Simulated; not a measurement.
# S2Th2, PBE: a self-consistent calculation at fixed positions

Program: an electronic-structure code (development build), plane waves with its own PAW datasets. The cell is disordered. It was generated, and needn't be a real material.

## Input

Lengths are in Å, energies in eV and positions fractional. Keys for the starting density, mixing and convergence are left out.

```yaml
crystal:
  lattice:
    - [4.537551, -0.292019, 0.054215]
    - [-0.337816, 4.969666, 0.434205]
    - [1.155523, -0.790361, 3.997613]
  atoms:
    - { symbol: S, position: [0.199062, 0.000186, 0.014585] }
    - { symbol: S, position: [0.267326, 0.573599, 0.247867] }
    - { symbol: Th, position: [0.599953, 0.046618, 0.393323] }
    - { symbol: Th, position: [0.866436, 0.527163, 0.86913] }
kpoints:
  mp_grid: { grid: [4, 4, 5], shift: [0.0, 0.0, 0.5] }
magnetization:
  spin_polarized: false
scf:
  occupations: { method: fermi_dirac }
  lower_state_search: "off"
hamiltonian:
  pseudopotentials: { kind: paw }
  xc: pbe
basis:
  ecutwfc: 420
```

## Result

- Free energy: -28274.4566 eV per cell, -7068.6142 eV per atom (its zero depends on the PAW datasets)
- Energy extrapolated to zero smearing: -28274.3943 eV per cell
- Valence electrons: 36
- k-points at the start of the run: 42
- Spin: not polarised

Electrons near each atom are the smooth valence density's integral over a sphere (radii in Å: S 1.32, Th 1.40). The spheres may overlap, only waves up to 11 Å⁻¹ are summed, and the values aren't ionic charges.

| Atom | Electrons |
|---|---|
| S 1 | 5.61 |
| S 2 | 5.61 |
| Th 3 | 8.76 |
| Th 4 | 8.76 |

Long-wave Fourier components of the smooth valence density, as its integral over the cell times exp(-iG·r), in electrons:

| h k l | d, Å | Re | Im |
|---|---|---|---|
| 0 1 0 | 4.938 | 0.27 | 1.13 |
| 1 0 0 | 4.323 | -0.12 | 1.09 |
| 0 0 1 | 4.031 | 3.30 | -3.56 |
| 1 0 1 | 3.482 | 2.10 | 2.40 |
| 1 -1 0 | 3.426 | -7.32 | -2.57 |
| 0 1 -1 | 3.267 | -3.37 | 5.01 |
| 1 1 0 | 3.103 | -3.34 | 0.42 |
| 1 -1 1 | 3.082 | 8.17 | -4.33 |
| 0 1 1 | 2.996 | -2.69 | -1.52 |
| 1 1 1 | 2.657 | 4.73 | -6.63 |
| 1 0 -1 | 2.602 | 6.20 | -4.62 |
| 0 2 0 | 2.469 | 7.03 | -3.51 |
| 1 -1 -1 | 2.305 | -1.58 | -3.66 |
| 1 1 -1 | 2.299 | -2.50 | -2.09 |

This state isn't known to be the ground state.
